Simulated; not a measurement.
# MnP, PBE0: a self-consistent calculation at fixed positions

Program: an electronic-structure code (development build), plane waves with its own PAW datasets. The cell is a known structure type with other elements put in, at an estimated volume. It was generated, and needn't be a real material.

## Input

Lengths are in Å, energies in eV and positions fractional. Keys for the starting density, mixing and convergence are left out.

```yaml
crystal:
  lattice:
    - [0.0, 2.610313, 2.610313]
    - [2.610313, 0.0, 2.610313]
    - [2.610313, 2.610313, 0.0]
  atoms:
    - { symbol: Mn, position: [0.0, 0.0, 0.0], spin: 4.5 }
    - { symbol: P, position: [0.25, 0.25, 0.25] }
kpoints:
  mp_grid: { grid: [6, 6, 6], shift: [0, 0, 0] }
magnetization:
  spin_polarized: true
scf:
  occupations: { method: fermi_dirac }
hamiltonian:
  pseudopotentials: { kind: paw }
  xc: pbe0
basis:
  ecutwfc: 420
```

## Result

- Free energy: -4654.3891 eV per cell, -2327.1946 eV per atom (its zero depends on the PAW datasets)
- Energy extrapolated to zero smearing: -4654.3849 eV per cell
- Valence electrons: 20
- k-points at the start of the run: 16
- Spin: collinear
- Total spin moment of the cell: about 4.0 μB

Electrons near each atom are the smooth valence density's integral over a sphere (radii in Å: Mn 1.40, P 1.39). The spheres may overlap, only waves up to 11 Å⁻¹ are summed, and the values aren't ionic charges. The spin moments are the program's own, from other spheres that don't overlap.

| Atom | Electrons | Spin moment, μB |
|---|---|---|
| Mn 1 | 14.65 | 3.74 |
| P 2 | 4.98 | -0.20 |

Long-wave Fourier components of the smooth valence density, as the integral over the cell of the density times exp(-iG·r), in electrons:

| h k l | d, Å | Re | Im |
|---|---|---|---|
| 0 0 1 | 3.014 | 10.3 | -1.86 |
| 0 1 0 | 3.014 | 10.3 | -1.86 |
| 1 0 0 | 3.014 | 10.3 | -1.86 |
| 1 1 1 | 3.014 | 10.3 | 1.86 |
| 0 1 1 | 2.610 | 8.16 | 0.00 |
| 1 0 1 | 2.610 | 8.16 | 0.00 |
| 1 1 0 | 2.610 | 8.16 | 0.00 |
| 0 1 -1 | 1.846 | 7.01 | 0.00 |
| 1 0 -1 | 1.846 | 7.01 | 0.00 |
| 1 1 2 | 1.846 | 7.01 | 0.00 |
| 1 2 1 | 1.846 | 7.01 | 0.00 |
| 1 -1 0 | 1.846 | 7.01 | 0.00 |
| 2 1 1 | 1.846 | 7.01 | 0.00 |
| 0 1 2 | 1.574 | 5.59 | -0.20 |

This state isn't known to be the ground state.
